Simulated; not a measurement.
# Hf2Co4, r2SCAN: a self-consistent calculation at fixed positions

Program: an electronic-structure code (development build), plane waves with its own PAW datasets. The cell is strained, with displaced atoms. It was generated, and needn't be a real material.

## Input

Lengths are in Å, energies in eV and positions fractional. Keys for the starting density, mixing and convergence are left out.

```yaml
crystal:
  lattice:
    - [0.002681, 3.670984, 3.442801]
    - [3.448357, 0.122223, 3.323259]
    - [3.506719, 3.609803, 0.063862]
  atoms:
    - { symbol: Hf, position: [0.980996, 0.959138, 0.039186] }
    - { symbol: Hf, position: [0.252555, 0.213399, 0.27955] }
    - { symbol: Co, position: [0.60503, 0.54293, 0.695103] }
    - { symbol: Co, position: [0.102827, 0.665878, 0.611147] }
    - { symbol: Co, position: [0.561646, 0.710006, 0.148352] }
    - { symbol: Co, position: [0.622853, 0.146535, 0.632281] }
kpoints:
  mp_grid: { grid: [5, 5, 5], shift: [0.5, 0.5, 0.0] }
magnetization:
  spin_polarized: false
scf:
  occupations: { method: fermi_dirac, width: 0.0295 }
  lower_state_search: "off"
hamiltonian:
  pseudopotentials: { kind: paw }
  xc: r2scan
basis:
  ecutwfc: 500
```

## Result

- Free energy: -51991.6564 eV per cell, -8665.2761 eV per atom (its zero depends on the PAW datasets)
- Energy extrapolated to zero smearing: -51991.6439 eV per cell
- Valence electrons: 120
- k-points at the start of the run: 63
- Spin: not polarised

Electrons near each atom are the smooth valence density's integral over a sphere (radii in Å: Hf 1.40, Co 1.39). The spheres may overlap, only waves up to 11 Å⁻¹ are summed, and the values aren't ionic charges.

| Atom | Electrons |
|---|---|
| Hf 1 | 24.06 |
| Hf 2 | 24.24 |
| Co 3 | 17.23 |
| Co 4 | 17.11 |
| Co 5 | 17.24 |
| Co 6 | 17.28 |

Long-wave Fourier components of the smooth valence density, as its integral over the cell times exp(-iG·r), in electrons:

| h k l | d, Å | Re | Im |
|---|---|---|---|
| 1 0 0 | 4.071 | -3.46 | -2.48 |
| 1 1 1 | 4.070 | -7.07 | 10.1 |
| 0 0 1 | 3.973 | -0.89 | -3.29 |
| 0 1 0 | 3.885 | 8.36 | 3.97 |
| 1 0 1 | 3.575 | -11.0 | 1.38 |
| 0 1 1 | 3.475 | 9.70 | -3.71 |
| 1 1 0 | 3.347 | 8.48 | 5.48 |
| 1 1 2 | 2.515 | 31.2 | 1.62 |
| 2 1 1 | 2.511 | 30.4 | -1.39 |
| 1 -1 0 | 2.470 | 24.9 | -7.00 |
| 1 0 -1 | 2.432 | 28.2 | 8.05 |
| 1 2 1 | 2.391 | 26.7 | -5.90 |
| 0 1 -1 | 2.381 | 21.5 | 23.3 |
| 2 1 2 | 2.177 | 27.2 | -25.8 |

This state isn't known to be the ground state.
